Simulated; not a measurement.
# As2Na6, r2SCAN: a self-consistent calculation at fixed positions

Program: an electronic-structure code (development build), plane waves with its own PAW datasets. The cell is a known structure type with other elements put in, then strained and with its atoms displaced. It was generated, and needn't be a real material.

## Input

Lengths are in Å, energies in eV and positions fractional. Keys for the starting density, mixing and convergence are left out.

```yaml
crystal:
  lattice:
    - [4.887005, 0.090624, 0.006926]
    - [-2.36502, 4.105518, 0.00672]
    - [0.012235, 0.02077, 8.783749]
  atoms:
    - { symbol: As, position: [0.313855, 0.688328, 0.243871] }
    - { symbol: As, position: [0.667765, 0.361149, 0.745731] }
    - { symbol: Na, position: [0.008808, 0.987731, 0.260007] }
    - { symbol: Na, position: [0.970541, 0.974829, 0.7323] }
    - { symbol: Na, position: [0.365902, 0.692571, 0.578624] }
    - { symbol: Na, position: [0.665427, 0.340339, 0.083312] }
    - { symbol: Na, position: [0.317432, 0.682236, 0.91508] }
    - { symbol: Na, position: [0.648635, 0.333181, 0.441794] }
kpoints:
  mp_grid: { grid: [4, 4, 2], shift: [0.0, 0.5, 0.0] }
magnetization:
  spin_polarized: false
scf:
  occupations: { method: fermi_dirac }
  lower_state_search: "off"
hamiltonian:
  pseudopotentials: { kind: paw }
  xc: r2scan
basis:
  ecutwfc: 500
```

## Result

- Free energy: -18664.5863 eV per cell, -2333.0733 eV per atom (its zero depends on the PAW datasets)
- Energy extrapolated to zero smearing: -18664.5862 eV per cell
- Valence electrons: 84
- k-points at the start of the run: 16
- Spin: not polarised

Electrons near each atom are the smooth valence density's integral over a sphere (radii in Å: As 1.40, Na 1.40). The spheres may overlap, only waves up to 11 Å⁻¹ are summed, and the values aren't ionic charges.

| Atom | Electrons |
|---|---|
| As 1 | 14.10 |
| As 2 | 14.14 |
| Na 3 | 8.45 |
| Na 4 | 8.44 |
| Na 5 | 8.33 |
| Na 6 | 8.30 |
| Na 7 | 8.30 |
| Na 8 | 8.35 |

Long-wave Fourier components of the smooth valence density, as the integral over the cell of the density times exp(-iG·r), in electrons:

| h k l | d, Å | Re | Im |
|---|---|---|---|
| 0 0 1 | 8.784 | -2.05 | 1.01 |
| 0 0 2 | 4.392 | -22.8 | -3.56 |
| 1 0 0 | 4.280 | -12.5 | 0.39 |
| 0 1 0 | 4.149 | -11.2 | 4.70 |
| 1 -1 0 | 4.142 | -12.8 | -4.85 |
| 1 0 1 | 3.855 | -10.4 | -3.57 |
| 1 0 -1 | 3.840 | 12.9 | 0.03 |
| 0 1 1 | 3.758 | 5.77 | -1.92 |
| 1 -1 -1 | 3.747 | -9.36 | -2.53 |
| 1 -1 1 | 3.746 | 3.89 | 3.13 |
| 0 1 -1 | 3.744 | -8.77 | 3.47 |
| 1 0 2 | 3.072 | -9.89 | 2.42 |
| 1 0 -2 | 3.058 | -15.2 | -0.71 |
| 0 1 2 | 3.023 | -10.4 | -3.40 |

This state isn't known to be the ground state.
